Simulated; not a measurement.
# Nd4Cu2As4O2, r2SCAN: a self-consistent calculation at fixed positions

Program: an electronic-structure code (development build), plane waves with its own PAW datasets. The cell is a known structure type with other elements put in, at an estimated volume. It was generated, and needn't be a real material.

## Input

Lengths are in Å, energies in eV and positions fractional. Keys for the starting density, mixing and convergence are left out.

```yaml
crystal:
  lattice:
    - [0.0, 4.174396, 0.0]
    - [7.448498, -2.087198, 0.0]
    - [-0.988683, 2.087198, -7.399816]
  atoms:
    - { symbol: Nd, position: [0.13227, 0.95199, 0.68745] }
    - { symbol: Nd, position: [0.86773, 0.04801, 0.31255] }
    - { symbol: Nd, position: [0.17372, 0.61602, 0.26858] }
    - { symbol: Nd, position: [0.82628, 0.38398, 0.73142] }
    - { symbol: Cu, position: [0.41175, 0.6975, 0.874] }
    - { symbol: Cu, position: [0.58825, 0.3025, 0.126] }
    - { symbol: As, position: [0.1488, 0.2684, 0.9708] }
    - { symbol: As, position: [0.8512, 0.7316, 0.0292] }
    - { symbol: As, position: [0.5492, 0.6454, 0.547] }
    - { symbol: As, position: [0.4508, 0.3546, 0.453] }
    - { symbol: O, position: [0.28, 0.929, 0.369] }
    - { symbol: O, position: [0.72, 0.071, 0.631] }
kpoints:
  mp_grid: { grid: [5, 3, 3], shift: [0.5, 0.5, 0.5] }
magnetization:
  spin_polarized: false
scf:
  occupations: { method: fermi_dirac }
  lower_state_search: standard
hamiltonian:
  pseudopotentials: { kind: paw }
  xc: r2scan
basis:
  ecutwfc: 500
```

## Result

- Free energy: -63243.7189 eV per cell, -5270.3099 eV per atom (its zero depends on the PAW datasets)
- Energy extrapolated to zero smearing: -63243.0521 eV per cell
- Valence electrons: 166
- k-points at the start of the run: 23
- Spin: not polarised

Electrons near each atom are the smooth valence density's integral over a sphere (radii in Å: Nd 1.40, Cu 1.40, As 1.40, O 0.95). The spheres may overlap, only waves up to 11 Å⁻¹ are summed, and the values aren't ionic charges.

| Atom | Electrons |
|---|---|
| Nd 1 | 11.56 |
| Nd 2 | 11.56 |
| Nd 3 | 11.59 |
| Nd 4 | 11.59 |
| Cu 5 | 18.71 |
| Cu 6 | 18.71 |
| As 7 | 14.31 |
| As 8 | 14.31 |
| As 9 | 14.51 |
| As 10 | 14.51 |
| O 11 | 5.72 |
| O 12 | 5.72 |

Long-wave Fourier components of the smooth valence density, as its integral over the cell times exp(-iG·r), in electrons:

| h k l | d, Å | Re | Im |
|---|---|---|---|
| 0 0 1 | 7.400 | 6.38 | 0.00 |
| 0 1 0 | 7.383 | -16.5 | 0.00 |
| 0 1 -1 | 5.611 | 4.37 | 0.00 |
| 0 1 1 | 4.911 | -20.9 | 0.00 |
| 1 0 0 | 3.913 | -18.0 | 0.00 |
| 1 -1 1 | 3.913 | -18.0 | 0.00 |
| 1 0 1 | 3.842 | 14.2 | 0.00 |
| 1 -1 0 | 3.842 | 14.3 | 0.00 |
| 0 0 2 | 3.700 | 11.7 | 0.00 |
| 0 2 0 | 3.691 | -31.5 | 0.00 |
| 0 1 -2 | 3.499 | 1.64 | 0.00 |
| 0 2 -1 | 3.493 | -43.3 | 0.00 |
| 1 0 -1 | 3.171 | 7.31 | 0.00 |
| 1 -1 2 | 3.171 | 7.32 | 0.00 |

This state isn't known to be the ground state.
